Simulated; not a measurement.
# ClLuO4Bi2, a composed functional: a self-consistent calculation at fixed positions

Program: an electronic-structure code (development build), plane waves with its own PAW datasets. The cell is a known structure type with other elements put in, at an estimated volume, with no exact symmetry. It was generated, and needn't be a real material.

## Input

Lengths are in Å, energies in eV and positions fractional. Keys for the starting density, mixing and convergence are left out.

```yaml
crystal:
  lattice:
    - [3.64750016, 0.06088465, -0.00970755]
    - [0.06088465, 3.73527381, -0.00383001]
    - [-0.02248539, -0.00887094, 8.80318863]
  atoms:
    - { symbol: Cl, position: [0.032249, 0.040016, 0.488297] }
    - { symbol: Lu, position: [0.994574, 0.04427, 0.998629] }
    - { symbol: O, position: [0.453272, 0.027575, 0.854773] }
    - { symbol: O, position: [0.978836, 0.491117, 0.852619] }
    - { symbol: O, position: [0.5657, 0.997699, 0.16121] }
    - { symbol: O, position: [0.995061, 0.515467, 0.148858] }
    - { symbol: Bi, position: [0.487093, 0.450417, 0.71787] }
    - { symbol: Bi, position: [0.482263, 0.509173, 0.285027] }
kpoints:
  mp_grid: { grid: [5, 5, 2], shift: [0.5, 0.0, 0.5] }
magnetization:
  spin_polarized: false
scf:
  occupations: { method: fermi_dirac, width: 0.0648 }
  lower_state_search: "off"
hamiltonian:
  pseudopotentials: { kind: paw }
  xc: { exchange: rpw86, correlation: lda }
basis:
  ecutwfc: 420
```

## Result

- Free energy: -43487.4055 eV per cell, -5435.9257 eV per atom (its zero depends on the PAW datasets)
- Energy extrapolated to zero smearing: -43487.4055 eV per cell
- Valence electrons: 86
- k-points at the start of the run: 25
- Spin: not polarised

Electrons near each atom are the smooth valence density's integral over a sphere (radii in Å: Cl 1.28, Lu 1.40, O 0.95, Bi 1.40). The spheres may overlap, only waves up to 11 Å⁻¹ are summed, and the values aren't ionic charges.

| Atom | Electrons |
|---|---|
| Cl 1 | 6.31 |
| Lu 2 | 23.28 |
| O 3 | 5.88 |
| O 4 | 5.85 |
| O 5 | 5.83 |
| O 6 | 5.83 |
| Bi 7 | 12.94 |
| Bi 8 | 12.88 |

Long-wave Fourier components of the smooth valence density, as its integral over the cell times exp(-iG·r), in electrons:

| h k l | d, Å | Re | Im |
|---|---|---|---|
| 0 0 1 | 8.803 | 25.1 | -0.63 |
| 0 0 2 | 4.402 | -0.56 | 1.86 |
| 0 1 0 | 3.734 | 4.34 | -9.33 |
| 1 0 0 | 3.646 | 5.42 | -0.65 |
| 0 1 -1 | 3.440 | 12.8 | -3.85 |
| 0 1 1 | 3.435 | 21.7 | -4.09 |
| 1 0 -1 | 3.375 | 16.6 | 2.62 |
| 1 0 1 | 3.362 | 20.8 | 2.33 |
| 0 0 3 | 2.934 | 5.60 | 0.87 |
| 0 1 -2 | 2.850 | 31.4 | -4.21 |
| 0 1 2 | 2.845 | 32.5 | -3.06 |
| 1 0 -2 | 2.815 | 30.8 | 0.50 |
| 1 0 2 | 2.801 | 35.8 | 0.56 |
| 1 1 0 | 2.653 | 14.9 | -1.59 |

This state isn't known to be the ground state.
